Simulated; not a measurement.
# NiN2Br2, LC-ωPBE: a self-consistent calculation at fixed positions

Program: an electronic-structure code (development build), plane waves with its own PAW datasets. The cell is a known structure type with other elements put in, at an estimated volume. It was generated, and needn't be a real material.

## Input

Lengths are in Å, energies in eV and positions fractional. Keys for the starting density, mixing and convergence are left out.

```yaml
crystal:
  lattice:
    - [4.085626, 4.085626, 0.0]
    - [4.085626, -4.085626, 0.0]
    - [0.0, 0.0, -3.947049]
  atoms:
    - { symbol: Ni, position: [0.0, 0.0, 0.0], spin: 2.0 }
    - { symbol: "N", position: [0.25, 0.75, 0.0] }
    - { symbol: "N", position: [0.75, 0.25, 0.0] }
    - { symbol: Br, position: [0.233, 0.233, 0.5] }
    - { symbol: Br, position: [0.767, 0.767, 0.5] }
kpoints:
  mp_grid: { grid: [3, 3, 5], shift: [0, 0, 0] }
magnetization:
  spin_polarized: true
scf:
  occupations: { method: fermi_dirac }
hamiltonian:
  pseudopotentials: { kind: paw }
  xc: lc_wpbe
basis:
  ecutwfc: 420
```

## Result

- Free energy: -12168.2238 eV per cell, -2433.6448 eV per atom (its zero depends on the PAW datasets)
- Energy extrapolated to zero smearing: -12168.2238 eV per cell
- Valence electrons: 42
- k-points at the start of the run: 12
- Spin: collinear
- Total spin moment of the cell: about -4.0 μB

Electrons near each atom are the smooth valence density's integral over a sphere (radii in Å: Ni 1.38, N 1.02, Br 1.40). The spheres may overlap, only waves up to 11 Å⁻¹ are summed, and the values aren't ionic charges. The spin moments are the program's own, from other spheres that don't overlap.

| Atom | Electrons | Spin moment, μB |
|---|---|---|
| Ni 1 | 17.05 | 1.42 |
| N 2 | 4.10 | -2.11 |
| N 3 | 4.10 | -2.11 |
| Br 4 | 6.02 | 0.00 |
| Br 5 | 6.02 | 0.00 |

Long-wave Fourier components of the smooth valence density, as its integral over the cell times exp(-iG·r), in electrons:

| h k l | d, Å | Re | Im |
|---|---|---|---|
| 0 1 0 | 5.778 | 17.5 | 0.00 |
| 1 0 0 | 5.778 | 17.5 | 0.00 |
| 1 1 0 | 4.086 | 14.0 | 0.00 |
| 1 -1 0 | 4.086 | 16.0 | 0.00 |
| 0 0 1 | 3.947 | 13.7 | 0.00 |
| 0 1 1 | 3.259 | 13.1 | 0.00 |
| 0 1 -1 | 3.259 | 13.1 | 0.00 |
| 1 0 1 | 3.259 | 13.1 | 0.00 |
| 1 0 -1 | 3.259 | 13.1 | 0.00 |
| 0 2 0 | 2.889 | 2.00 | 0.00 |
| 2 0 0 | 2.889 | 2.00 | 0.00 |
| 1 1 1 | 2.839 | 24.0 | 0.00 |
| 1 1 -1 | 2.839 | 24.0 | 0.00 |
| 1 -1 1 | 2.839 | 2.01 | 0.00 |

This state isn't known to be the ground state.
